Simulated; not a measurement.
# Tm2Co4, a composed functional: a self-consistent calculation at fixed positions

Program: an electronic-structure code (development build), plane waves with its own PAW datasets. The cell matches entry 1524487 of the Crystallography Open Database, at 1.038 times its volume per atom.

## Input

Lengths are in Å, energies in eV and positions fractional. Keys for the starting density, mixing and convergence are left out.

```yaml
crystal:
  lattice:
    - [0.0, 3.612056, 3.612056]
    - [3.612056, 0.0, 3.612056]
    - [3.612056, 3.612056, 0.0]
  atoms:
    - { symbol: Tm, position: [0.0, 0.0, 0.0] }
    - { symbol: Tm, position: [0.25, 0.25, 0.25] }
    - { symbol: Co, position: [0.625, 0.625, 0.625] }
    - { symbol: Co, position: [0.125, 0.625, 0.625] }
    - { symbol: Co, position: [0.625, 0.625, 0.125] }
    - { symbol: Co, position: [0.625, 0.125, 0.625] }
kpoints:
  mp_grid: { grid: [4, 4, 4], shift: [0.0, 0.0, 0.0] }
magnetization:
  spin_polarized: false
scf:
  occupations: { method: methfessel_paxton, width: 0.1425 }
  lower_state_search: "off"
hamiltonian:
  pseudopotentials: { kind: paw }
  xc:
    exchange: { pbe: { weight: 1.0, kappa: 0.526, mu: 0.1797 } }
    correlation: lda
basis:
  ecutwfc: 420
```

## Result

- Free energy: -46408.0743 eV per cell, -7734.6790 eV per atom (its zero depends on the PAW datasets)
- Energy extrapolated to zero smearing: -46408.0744 eV per cell
- Valence electrons: 114
- k-points at the start of the run: 8
- Spin: not polarised

Electrons near each atom are the smooth valence density's integral over a sphere (radii in Å: Tm 1.40, Co 1.39). The spheres may overlap, only waves up to 11 Å⁻¹ are summed, and the values aren't ionic charges.

| Atom | Electrons |
|---|---|
| Tm 1 | 21.04 |
| Tm 2 | 21.04 |
| Co 3 | 16.68 |
| Co 4 | 16.68 |
| Co 5 | 16.68 |
| Co 6 | 16.68 |

Long-wave Fourier components of the smooth valence density, as its integral over the cell times exp(-iG·r), in electrons:

| h k l | d, Å | Re | Im |
|---|---|---|---|
| 0 0 1 | 4.171 | -1.97 | 1.97 |
| 0 1 0 | 4.171 | -1.97 | 1.97 |
| 1 0 0 | 4.171 | -1.97 | 1.97 |
| 1 1 1 | 4.171 | -1.97 | -1.97 |
| 1 2 1 | 2.554 | 28.4 | 0.00 |
| 2 1 1 | 2.554 | 28.4 | 0.00 |
| 0 1 -1 | 2.554 | 28.4 | 0.00 |
| 1 0 -1 | 2.554 | 28.4 | 0.00 |
| 1 1 2 | 2.554 | 28.4 | 0.00 |
| 1 -1 0 | 2.554 | 28.4 | 0.00 |
| 1 1 -1 | 2.178 | 27.1 | -27.1 |
| 1 2 0 | 2.178 | 27.1 | 27.1 |
| 2 1 0 | 2.178 | 27.1 | 27.1 |
| 2 2 1 | 2.178 | 27.1 | -27.1 |

This state isn't known to be the ground state.
